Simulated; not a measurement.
# CuGa3, a composed functional: a self-consistent calculation at fixed positions

Program: an electronic-structure code (development build), plane waves with its own PAW datasets. The cell is a crystal's, with a point defect. It was generated, and needn't be a real material.

## Input

Lengths are in Å, energies in eV and positions fractional. Keys for the starting density, mixing and convergence are left out.

```yaml
crystal:
  lattice:
    - [-0.058947, 4.083726, -0.079382]
    - [4.131855, -0.058947, -0.004286]
    - [2.041934, 2.113883, -5.142267]
  atoms:
    - { symbol: Cu, position: [0.533345, 0.521399, 0.976044] }
    - { symbol: Ga, position: [0.843476, 0.382084, 0.256131] }
    - { symbol: Ga, position: [0.33668, 0.903326, 0.272043] }
    - { symbol: Ga, position: [0.75408, 0.746552, 0.526568] }
kpoints:
  mp_grid: { grid: [5, 5, 4], shift: [0.0, 0.5, 0.0] }
magnetization:
  spin_polarized: false
scf:
  occupations: { method: fermi_dirac }
  lower_state_search: "off"
hamiltonian:
  pseudopotentials: { kind: paw }
  xc: { exchange: { pbe: 0.53, b88: 0.47 }, correlation: pbesol }
basis:
  ecutwfc: 420
```

## Result

- Free energy: -18013.1052 eV per cell, -4503.2763 eV per atom (its zero depends on the PAW datasets)
- Energy extrapolated to zero smearing: -18013.0748 eV per cell
- Valence electrons: 58
- k-points at the start of the run: 51
- Spin: not polarised

Electrons near each atom are the smooth valence density's integral over a sphere (radii in Å: Cu 1.40, Ga 1.40). The spheres may overlap, only waves up to 11 Å⁻¹ are summed, and the values aren't ionic charges.

| Atom | Electrons |
|---|---|
| Cu 1 | 18.59 |
| Ga 2 | 12.13 |
| Ga 3 | 12.17 |
| Ga 4 | 12.35 |

Long-wave Fourier components of the smooth valence density, as its integral over the cell times exp(-iG·r), in electrons:

| h k l | d, Å | Re | Im |
|---|---|---|---|
| 0 0 1 | 5.098 | 3.91 | -17.8 |
| 1 0 1 | 3.841 | -17.6 | -8.62 |
| 0 1 1 | 3.832 | -19.4 | -11.7 |
| 0 1 0 | 3.824 | -15.2 | 11.3 |
| 1 0 0 | 3.738 | -14.8 | 13.2 |
| 1 -1 0 | 2.945 | 6.49 | -7.35 |
| 1 1 1 | 2.862 | 5.15 | -4.61 |
| 1 0 2 | 2.663 | -9.70 | 5.86 |
| 0 1 2 | 2.628 | -12.2 | 8.23 |
| 0 1 -1 | 2.620 | -11.3 | -4.28 |
| 1 -1 1 | 2.580 | 1.36 | 18.8 |
| 1 0 -1 | 2.562 | -10.9 | -2.41 |
| 0 0 2 | 2.549 | 4.32 | 4.21 |
| 1 1 2 | 2.528 | 6.71 | 18.3 |

This state isn't known to be the ground state.
